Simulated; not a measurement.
# Na2N4P2Ba4OSb2, a composed functional: a self-consistent calculation at fixed positions

Program: an electronic-structure code (development build), plane waves with its own PAW datasets. The cell is a stack of two films. It was generated, and needn't be a real material.

## Input

Lengths are in Å, energies in eV and positions fractional. Keys for the starting density, mixing and convergence are left out.

```yaml
crystal:
  lattice:
    - [5.069859, -0.015881, 0.02375]
    - [-0.00392, -5.054555, 0.135812]
    - [0.062369, -0.356894, 13.306753]
  atoms:
    - { symbol: Na, position: [0.921559, 0.160748, 0.195196] }
    - { symbol: Na, position: [0.420509, 0.155514, 0.066134] }
    - { symbol: "N", position: [0.992624, 0.342367, 0.028614] }
    - { symbol: "N", position: [0.50707, 0.343689, 0.226467] }
    - { symbol: "N", position: [0.608778, 0.724725, 0.090352] }
    - { symbol: "N", position: [0.106561, 0.734298, 0.153348] }
    - { symbol: P, position: [0.408199, 0.655467, 0.196583] }
    - { symbol: P, position: [0.925322, 0.675176, 0.062223] }
    - { symbol: Ba, position: [0.944229, 0.797117, 0.41121] }
    - { symbol: Ba, position: [0.445355, 0.293463, 0.634457] }
    - { symbol: O, position: [0.43368, 0.283941, 0.863571] }
    - { symbol: Sb, position: [0.922785, 0.787865, 0.676556] }
    - { symbol: Sb, position: [0.443413, 0.304111, 0.35803] }
    - { symbol: Ba, position: [0.925969, 0.287491, 0.863753] }
    - { symbol: Ba, position: [0.441132, 0.78219, 0.871026] }
kpoints:
  mp_grid: { grid: [4, 4, 2], shift: [0.5, 0.5, 0.0] }
magnetization:
  spin_polarized: false
scf:
  occupations: { method: fermi_dirac, width: 0.0508 }
  lower_state_search: "off"
hamiltonian:
  pseudopotentials: { kind: paw }
  xc: { exchange: r2scan, correlation: pbesol }
basis:
  ecutwfc: 500
```

## Result

- Free energy: -43541.3632 eV per cell, -2902.7575 eV per atom (its zero depends on the PAW datasets)
- Energy extrapolated to zero smearing: -43541.3382 eV per cell
- Valence electrons: 124
- k-points at the start of the run: 16
- Spin: not polarised

Electrons near each atom are the smooth valence density's integral over a sphere (radii in Å: Na 1.40, N 1.02, P 1.39, Ba 1.40, O 0.95, Sb 1.40). The spheres may overlap, only waves up to 11 Å⁻¹ are summed, and the values aren't ionic charges.

| Atom | Electrons |
|---|---|
| Na 1 | 8.38 |
| Na 2 | 8.38 |
| N 3 | 4.92 |
| N 4 | 5.32 |
| N 5 | 5.19 |
| N 6 | 5.36 |
| P 7 | 6.26 |
| P 8 | 6.53 |
| Ba 9 | 7.34 |
| Ba 10 | 7.33 |
| O 11 | 5.71 |
| Sb 12 | 13.23 |
| Sb 13 | 13.67 |
| Ba 14 | 7.61 |
| Ba 15 | 7.44 |

Long-wave Fourier components of the smooth valence density, as its integral over the cell times exp(-iG·r), in electrons:

| h k l | d, Å | Re | Im |
|---|---|---|---|
| 0 0 1 | 13.292 | 16.3 | -8.38 |
| 0 0 2 | 6.646 | -11.5 | -5.68 |
| 1 0 0 | 5.070 | -5.58 | 0.00 |
| 0 1 0 | 5.049 | -3.32 | -11.1 |
| 0 1 1 | 4.806 | -11.1 | -2.90 |
| 1 0 1 | 4.752 | -5.90 | 5.63 |
| 1 0 -1 | 4.722 | 2.30 | -9.38 |
| 0 1 -1 | 4.638 | 10.6 | -7.81 |
| 0 0 3 | 4.431 | 5.01 | -8.26 |
| 0 1 2 | 4.128 | 14.7 | -5.10 |
| 1 0 2 | 4.049 | 4.77 | -16.0 |
| 1 0 -2 | 4.013 | -7.19 | 11.4 |
| 0 1 -2 | 3.920 | -14.0 | 6.06 |
| 1 1 0 | 3.581 | -1.87 | 24.9 |

This state isn't known to be the ground state.
